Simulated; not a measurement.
# Al2K2O4, PBE: a self-consistent calculation at fixed positions

Program: an electronic-structure code (development build), plane waves with its own PAW datasets. The cell is strained, with displaced atoms. It was generated, and needn't be a real material.

## Input

Lengths are in Å, energies in eV and positions fractional. Keys for the starting density, mixing and convergence are left out.

```yaml
crystal:
  lattice:
    - [0.00532, 3.808562, 3.809669]
    - [3.804234, 0.002742, 3.812247]
    - [3.743203, 3.75011, 0.063773]
  atoms:
    - { symbol: Al, position: [0.128143, 0.123812, 0.112925] }
    - { symbol: Al, position: [0.872695, 0.856425, 0.892334] }
    - { symbol: K, position: [0.375973, 0.382153, 0.375876] }
    - { symbol: K, position: [0.610092, 0.625856, 0.627038] }
    - { symbol: O, position: [0.999725, 0.992355, 0.00652] }
    - { symbol: O, position: [0.503858, 0.991618, 0.997284] }
    - { symbol: O, position: [0.99735, 0.000227, 0.510545] }
    - { symbol: O, position: [0.005202, 0.514434, 0.994036] }
kpoints:
  mp_grid: { grid: [4, 4, 4], shift: [0.0, 0.5, 0.5] }
magnetization:
  spin_polarized: false
scf:
  occupations: { method: fermi_dirac, width: 0.0202 }
  lower_state_search: "off"
hamiltonian:
  pseudopotentials: { kind: paw }
  xc: pbe
basis:
  ecutwfc: 420
```

## Result

- Free energy: -6427.9439 eV per cell, -803.4930 eV per atom (its zero depends on the PAW datasets)
- Energy extrapolated to zero smearing: -6427.9439 eV per cell
- Valence electrons: 48
- k-points at the start of the run: 32
- Spin: not polarised

Electrons near each atom are the smooth valence density's integral over a sphere (radii in Å: Al 1.40, K 1.40, O 0.95). The spheres may overlap, only waves up to 11 Å⁻¹ are summed, and the values aren't ionic charges.

| Atom | Electrons |
|---|---|
| Al 1 | 5.89 |
| Al 2 | 7.09 |
| K 3 | 7.84 |
| K 4 | 7.84 |
| O 5 | 5.95 |
| O 6 | 5.95 |
| O 7 | 5.91 |
| O 8 | 5.99 |

Long-wave Fourier components of the smooth valence density, as the integral over the cell of the density times exp(-iG·r), in electrons:

| h k l | d, Å | Re | Im |
|---|---|---|---|
| 1 1 1 | 4.387 | -4.12 | 0.57 |
| 0 1 0 | 4.383 | 3.30 | 1.40 |
| 1 0 0 | 4.379 | 3.08 | -0.37 |
| 0 0 1 | 4.290 | 3.65 | 0.49 |
| 1 1 0 | 3.778 | 0.78 | 0.85 |
| 1 0 1 | 3.777 | 0.67 | 0.13 |
| 0 1 1 | 3.770 | 0.24 | 1.04 |
| 2 1 1 | 2.693 | -9.47 | 0.28 |
| 1 2 1 | 2.693 | -9.55 | -0.67 |
| 1 -1 0 | 2.689 | 9.50 | 0.52 |
| 0 1 -1 | 2.650 | 9.39 | 0.72 |
| 1 1 2 | 2.649 | -9.39 | -0.72 |
| 1 0 -1 | 2.645 | 9.35 | 0.18 |
| 2 2 1 | 2.296 | 13.2 | -0.03 |

This state isn't known to be the ground state.
